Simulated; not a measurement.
# Ge4Ba, a composed functional: a self-consistent calculation at fixed positions

Program: an electronic-structure code (development build), plane waves with its own PAW datasets. The cell is a known structure type with other elements put in, at an estimated volume. It was generated, and needn't be a real material.

## Input

Lengths are in Å, energies in eV and positions fractional. Keys for the starting density, mixing and convergence are left out.

```yaml
crystal:
  lattice:
    - [0.0, 4.608074, 0.0]
    - [4.608074, 0.0, 0.0]
    - [2.304037, 2.304037, -5.461983]
  atoms:
    - { symbol: Ge, position: [0.75, 0.25, 0.5] }
    - { symbol: Ge, position: [0.25, 0.75, 0.5] }
    - { symbol: Ge, position: [0.377, 0.377, 0.246] }
    - { symbol: Ge, position: [0.623, 0.623, 0.754] }
    - { symbol: Ba, position: [0.0, 0.0, 0.0] }
kpoints:
  mp_grid: { grid: [3, 3, 2], shift: [0, 0, 0] }
magnetization:
  spin_polarized: false
scf:
  occupations: { method: methfessel_paxton, width: 0.0117 }
hamiltonian:
  pseudopotentials: { kind: paw }
  xc: { exchange: pbesol, correlation: pbesol, exx: { coeff: 0.07 } }
basis:
  ecutwfc: 420
```

## Result

The hybrid ran on the mesh above. Its free energy and density were then corrected to a 4×4×4 mesh, by adding the change that a PBEsol run showed between the two meshes.

- Free energy: -22900.0656 eV per cell, -4580.0131 eV per atom (its zero depends on the PAW datasets)
- Valence electrons: 66
- k-points at the start of the run: 8
- Spin: not polarised

Electrons near each atom are the smooth valence density's integral over a sphere (radii in Å: Ge 1.40, Ba 1.40). The spheres may overlap, only waves up to 11 Å⁻¹ are summed, and the values aren't ionic charges.

| Atom | Electrons |
|---|---|
| Ge 1 | 12.85 |
| Ge 2 | 12.85 |
| Ge 3 | 12.92 |
| Ge 4 | 12.92 |
| Ba 5 | 7.33 |

Long-wave Fourier components of the smooth valence density, as its integral over the cell times exp(-iG·r), in electrons:

| h k l | d, Å | Re | Im |
|---|---|---|---|
| 0 0 1 | 5.462 | -17.0 | 0.00 |
| 0 1 0 | 4.246 | -10.8 | 0.00 |
| 0 1 1 | 4.246 | -10.8 | 0.00 |
| 1 0 0 | 4.246 | -10.8 | 0.00 |
| 1 0 1 | 4.246 | -10.8 | 0.00 |
| 1 1 1 | 3.258 | 3.89 | 0.00 |
| 1 -1 0 | 3.258 | 3.89 | 0.00 |
| 0 1 2 | 2.857 | 15.8 | 0.00 |
| 0 1 -1 | 2.857 | 15.8 | 0.00 |
| 1 0 2 | 2.857 | 15.8 | 0.00 |
| 1 0 -1 | 2.857 | 15.8 | 0.00 |
| 1 1 0 | 2.798 | 21.9 | 0.00 |
| 1 1 2 | 2.798 | 21.9 | 0.00 |
| 1 -1 1 | 2.798 | 21.9 | 0.00 |

This state isn't known to be the ground state.
